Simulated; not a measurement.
# Lu4Si4Al2, r2SCAN: a self-consistent calculation at fixed positions

Program: an electronic-structure code (development build), plane waves with its own PAW datasets. The cell is a crystal's, with a point defect. It was generated, and needn't be a real material.

## Input

Lengths are in Å, energies in eV and positions fractional. Keys for the starting density, mixing and convergence are left out.

```yaml
crystal:
  lattice:
    - [-0.151535, 5.664009, 3.957502]
    - [4.225025, -2.927976, 1.955189]
    - [4.252209, 2.835558, -2.143155]
  atoms:
    - { symbol: Lu, position: [0.264795, 0.974675, 0.455489] }
    - { symbol: Lu, position: [0.764699, 0.457015, 0.943] }
    - { symbol: Si, position: [0.258912, 0.545278, 0.05472] }
    - { symbol: Lu, position: [0.770465, 0.042596, 0.542915] }
    - { symbol: Si, position: [0.394007, 0.094486, 0.900174] }
    - { symbol: Si, position: [0.886242, 0.617867, 0.40564] }
    - { symbol: Lu, position: [0.115635, 0.398571, 0.61732] }
    - { symbol: Si, position: [0.614475, 0.88859, 0.106747] }
    - { symbol: Al, position: [0.995268, 0.990235, 0.030235] }
    - { symbol: Al, position: [0.485356, 0.480767, 0.504982] }
kpoints:
  mp_grid: { grid: [3, 4, 4], shift: [0.5, 0.0, 0.5] }
magnetization:
  spin_polarized: false
scf:
  occupations: { method: fermi_dirac }
  lower_state_search: "off"
hamiltonian:
  pseudopotentials: { kind: paw }
  xc: r2scan
basis:
  ecutwfc: 500
```

## Result

- Free energy: -62612.1772 eV per cell, -6261.2177 eV per atom (its zero depends on the PAW datasets)
- Energy extrapolated to zero smearing: -62612.0936 eV per cell
- Valence electrons: 122
- k-points at the start of the run: 24
- Spin: not polarised

Electrons near each atom are the smooth valence density's integral over a sphere (radii in Å: Lu 1.40, Si 1.40, Al 1.40). The spheres may overlap, only waves up to 11 Å⁻¹ are summed, and the values aren't ionic charges.

| Atom | Electrons |
|---|---|
| Lu 1 | 22.97 |
| Lu 2 | 22.93 |
| Si 3 | 2.95 |
| Lu 4 | 22.96 |
| Si 5 | 3.45 |
| Si 6 | 3.59 |
| Lu 7 | 23.47 |
| Si 8 | 3.43 |
| Al 9 | 2.24 |
| Al 10 | 2.28 |

Long-wave Fourier components of the smooth valence density, as its integral over the cell times exp(-iG·r), in electrons:

| h k l | d, Å | Re | Im |
|---|---|---|---|
| 1 0 0 | 6.502 | 17.3 | 6.34 |
| 0 0 1 | 5.297 | -33.1 | 19.2 |
| 0 1 0 | 5.175 | 3.66 | -18.3 |
| 1 -1 0 | 4.786 | -18.7 | 1.36 |
| 1 0 1 | 4.686 | -19.3 | 37.8 |
| 0 1 1 | 4.235 | -24.4 | -11.1 |
| 1 0 -1 | 3.699 | -3.97 | 14.5 |
| 1 -1 -1 | 3.631 | 17.6 | -23.5 |
| 1 1 0 | 3.573 | -9.60 | -16.4 |
| 1 -1 1 | 3.476 | -11.8 | -31.9 |
| 1 1 1 | 3.471 | 4.34 | -25.0 |
| 0 1 -1 | 3.330 | -49.5 | 20.5 |
| 2 0 0 | 3.251 | -49.8 | -4.92 |
| 2 -1 0 | 3.206 | -8.85 | 12.7 |

This state isn't known to be the ground state.
